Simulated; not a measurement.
# Er2Ni4Si4, r2SCAN +U: a self-consistent calculation at fixed positions

Program: an electronic-structure code (development build), plane waves with its own PAW datasets. The cell matches entry 2211527 of the Crystallography Open Database, at 1.044 times its volume per atom.

## Input

Lengths are in Å, energies in eV and positions fractional. Keys for the starting density, mixing and convergence are left out.

```yaml
crystal:
  lattice:
    - [0.0, 0.0, 9.67997665]
    - [3.99969778, 0.0, 0.0]
    - [0.0, 3.99969778, 0.0]
  atoms:
    - { symbol: Er, position: [0.0, 0.0, 0.0], spin: 3.0 }
    - { symbol: Er, position: [0.5, 0.5, 0.5], spin: 3.0 }
    - { symbol: Ni, position: [0.25, 0.0, 0.5], spin: 2.0 }
    - { symbol: Ni, position: [0.75, 0.5, 0.0], spin: 2.0 }
    - { symbol: Ni, position: [0.25, 0.5, 0.0], spin: 2.0 }
    - { symbol: Ni, position: [0.75, 0.0, 0.5], spin: 2.0 }
    - { symbol: Si, position: [0.3745, 0.0, 0.0] }
    - { symbol: Si, position: [0.8745, 0.5, 0.5] }
    - { symbol: Si, position: [0.1255, 0.5, 0.5] }
    - { symbol: Si, position: [0.6255, 0.0, 0.0] }
kpoints:
  mp_grid: { grid: [2, 5, 5], shift: [0.0, 0.0, 0.0] }
magnetization:
  spin_polarized: true
scf:
  occupations: { method: gaussian, width: 0.0134 }
hamiltonian:
  pseudopotentials: { kind: paw }
  xc: r2scan
  hubbard:
    projectors: all-electron-ortho-atomic
    sites:
      - { species: Er, l: f, u_eff: 5.39 }
      - { species: Ni, l: d, u_eff: 1.48 }
basis:
  ecutwfc: 500
```

## Result

- Free energy: -50141.7716 eV per cell, -5014.1772 eV per atom (its zero depends on the PAW datasets)
- Energy extrapolated to zero smearing: -50141.7711 eV per cell
- Valence electrons: 132
- k-points at the start of the run: 26 (the crystal's symmetry wasn't imposed)
- Spin: collinear
- Total spin moment of the cell: about 6.6 μB

Electrons near each atom are the smooth valence density's integral over a sphere (radii in Å: Er 1.40, Ni 1.38, Si 1.40). The spheres may overlap, only waves up to 11 Å⁻¹ are summed, and the values aren't ionic charges. The spin moments are the program's own, from other spheres that don't overlap.

| Atom | Electrons | Spin moment, μB |
|---|---|---|
| Er 1 | 19.77 | 3.07 |
| Er 2 | 19.77 | 3.07 |
| Ni 3 | 17.92 | 0.07 |
| Ni 4 | 17.92 | 0.07 |
| Ni 5 | 17.92 | 0.07 |
| Ni 6 | 17.92 | 0.07 |
| Si 7 | 3.66 | 0.00 |
| Si 8 | 3.66 | 0.00 |
| Si 9 | 3.66 | 0.00 |
| Si 10 | 3.66 | 0.00 |

Long-wave Fourier components of the smooth valence density, as its integral over the cell times exp(-iG·r), in electrons:

| h k l | d, Å | Re | Im |
|---|---|---|---|
| 2 0 0 | 4.840 | -28.1 | 0.00 |
| 1 0 1 | 3.697 | 27.4 | 0.00 |
| 1 0 -1 | 3.697 | 27.4 | 0.00 |
| 1 1 0 | 3.697 | 27.4 | 0.00 |
| 1 -1 0 | 3.697 | 27.4 | 0.00 |
| 0 1 1 | 2.828 | -22.2 | 0.00 |
| 0 1 -1 | 2.828 | -22.2 | 0.00 |
| 3 0 1 | 2.511 | 26.6 | 0.00 |
| 3 0 -1 | 2.511 | 26.6 | 0.00 |
| 3 1 0 | 2.511 | 26.6 | 0.00 |
| 3 -1 0 | 2.511 | 26.6 | 0.00 |
| 2 1 1 | 2.442 | 73.2 | 0.00 |
| 2 1 -1 | 2.442 | 73.2 | 0.00 |
| 2 -1 1 | 2.442 | 73.2 | 0.00 |

This state isn't known to be the ground state. An open f shell has many self-consistent states, and a run often ends in a higher one.
